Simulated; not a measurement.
# Tl4O6C2, r2SCAN: a self-consistent calculation at fixed positions

Program: an electronic-structure code (development build), plane waves with its own PAW datasets. The cell is strained, with displaced atoms. It was generated, and needn't be a real material.

## Input

Lengths are in Å, energies in eV and positions fractional. Keys for the starting density, mixing and convergence are left out.

```yaml
crystal:
  lattice:
    - [-0.083623, 5.322743, 0.084903]
    - [6.052889, -2.758959, 0.013651]
    - [-2.286256, 2.596338, -6.187174]
  atoms:
    - { symbol: Tl, position: [0.055804, 0.816168, 0.697776] }
    - { symbol: Tl, position: [0.940157, 0.168031, 0.300662] }
    - { symbol: Tl, position: [0.365417, 0.470962, 0.74479] }
    - { symbol: Tl, position: [0.640082, 0.525442, 0.249568] }
    - { symbol: O, position: [0.373637, 0.19318, 0.002125] }
    - { symbol: O, position: [0.173858, 0.801998, 0.003386] }
    - { symbol: O, position: [0.621002, 0.801158, 0.004279] }
    - { symbol: O, position: [0.825851, 0.200938, 0.99441] }
    - { symbol: O, position: [0.64442, 0.995721, 0.683625] }
    - { symbol: O, position: [0.352687, 0.007734, 0.321482] }
    - { symbol: C, position: [0.617356, 0.137707, 0.895121] }
    - { symbol: C, position: [0.380967, 0.857919, 0.096911] }
kpoints:
  mp_grid: { grid: [4, 3, 3], shift: [0.0, 0.5, 0.0] }
magnetization:
  spin_polarized: false
scf:
  occupations: { method: fermi_dirac }
  lower_state_search: "off"
hamiltonian:
  pseudopotentials: { kind: paw }
  xc: r2scan
basis:
  ecutwfc: 500
```

## Result

- Free energy: -49744.8676 eV per cell, -4145.4056 eV per atom (its zero depends on the PAW datasets)
- Energy extrapolated to zero smearing: -49744.8676 eV per cell
- Valence electrons: 96
- k-points at the start of the run: 19
- Spin: not polarised

Electrons near each atom are the smooth valence density's integral over a sphere (radii in Å: Tl 1.40, O 0.95, C 1.06). The spheres may overlap, only waves up to 11 Å⁻¹ are summed, and the values aren't ionic charges.

| Atom | Electrons |
|---|---|
| Tl 1 | 11.16 |
| Tl 2 | 11.16 |
| Tl 3 | 11.21 |
| Tl 4 | 11.22 |
| O 5 | 5.87 |
| O 6 | 5.91 |
| O 7 | 5.89 |
| O 8 | 5.88 |
| O 9 | 5.80 |
| O 10 | 5.71 |
| C 11 | 5.25 |
| C 12 | 5.16 |

Long-wave Fourier components of the smooth valence density, as the integral over the cell of the density times exp(-iG·r), in electrons:

| h k l | d, Å | Re | Im |
|---|---|---|---|
| 0 0 1 | 6.206 | 15.7 | -0.02 |
| 0 1 0 | 5.633 | 11.3 | 0.18 |
| 0 1 -1 | 5.160 | 13.9 | 0.70 |
| 1 -1 1 | 4.748 | -7.65 | -0.73 |
| 1 0 0 | 4.707 | -8.05 | 0.24 |
| 1 -1 0 | 4.371 | 1.76 | -0.63 |
| 1 0 1 | 4.186 | 1.67 | -0.04 |
| 0 1 1 | 3.594 | -6.33 | -0.55 |
| 1 0 -1 | 3.428 | -15.4 | 0.28 |
| 1 -1 2 | 3.365 | -16.2 | -0.27 |
| 1 -2 1 | 3.250 | 15.6 | -1.76 |
| 0 1 -2 | 3.236 | -1.97 | -0.86 |
| 1 1 0 | 3.147 | 13.1 | 0.26 |
| 0 0 2 | 3.103 | -12.1 | -0.57 |

This state isn't known to be the ground state.
